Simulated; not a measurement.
# Ag2Sn2Tb2, PBE: a self-consistent calculation at fixed positions

Program: an electronic-structure code (development build), plane waves with its own PAW datasets. The cell is a known structure type with other elements put in, then strained and with its atoms displaced. It was generated, and needn't be a real material.

## Input

Lengths are in Å, energies in eV and positions fractional. Keys for the starting density, mixing and convergence are left out.

```yaml
crystal:
  lattice:
    - [4.567428, 0.059943, 0.089965]
    - [-2.231802, 3.920019, -0.089295]
    - [0.141086, -0.080242, 7.315406]
  atoms:
    - { symbol: Ag, position: [0.625199, 0.255742, 0.287592] }
    - { symbol: Ag, position: [0.378103, 0.645653, 0.792883] }
    - { symbol: Sn, position: [0.719348, 0.384066, 0.71049] }
    - { symbol: Sn, position: [0.285971, 0.634928, 0.241679] }
    - { symbol: Tb, position: [0.992128, 0.930432, 0.002236] }
    - { symbol: Tb, position: [0.06642, 0.079602, 0.547624] }
kpoints:
  mp_grid: { grid: [5, 5, 3], shift: [0.0, 0.0, 0.5] }
magnetization:
  spin_polarized: false
scf:
  occupations: { method: fermi_dirac }
  lower_state_search: "off"
hamiltonian:
  pseudopotentials: { kind: paw }
  xc: pbe
basis:
  ecutwfc: 420
```

## Result

- Free energy: -47108.0920 eV per cell, -7851.3487 eV per atom (its zero depends on the PAW datasets)
- Energy extrapolated to zero smearing: -47107.2664 eV per cell
- Valence electrons: 104
- k-points at the start of the run: 38
- Spin: not polarised

Electrons near each atom are the smooth valence density's integral over a sphere (radii in Å: Ag 1.40, Sn 1.40, Tb 1.40). The spheres may overlap, only waves up to 11 Å⁻¹ are summed, and the values aren't ionic charges.

| Atom | Electrons |
|---|---|
| Ag 1 | 18.31 |
| Ag 2 | 18.39 |
| Sn 3 | 12.68 |
| Sn 4 | 12.51 |
| Tb 5 | 16.93 |
| Tb 6 | 17.04 |

Long-wave Fourier components of the smooth valence density, as its integral over the cell times exp(-iG·r), in electrons:

| h k l | d, Å | Re | Im |
|---|---|---|---|
| 0 0 1 | 7.310 | -1.13 | 4.30 |
| 1 0 0 | 3.998 | 1.25 | -4.70 |
| 0 1 0 | 3.948 | 1.10 | -3.05 |
| 1 -1 0 | 3.906 | 3.95 | -0.66 |
| 0 0 2 | 3.655 | -18.5 | 0.34 |
| 1 0 1 | 3.542 | 4.21 | 1.65 |
| 1 -1 1 | 3.511 | -6.11 | 14.8 |
| 0 1 -1 | 3.508 | 9.50 | 24.7 |
| 1 0 -1 | 3.474 | -1.05 | -5.49 |
| 0 1 1 | 3.441 | -9.27 | 14.3 |
| 1 -1 -1 | 3.382 | 10.7 | -9.54 |
| 1 -1 2 | 2.731 | 30.6 | -14.4 |
| 1 0 2 | 2.729 | 37.0 | -15.8 |
| 0 1 -2 | 2.713 | 37.7 | 7.84 |

This state isn't known to be the ground state.
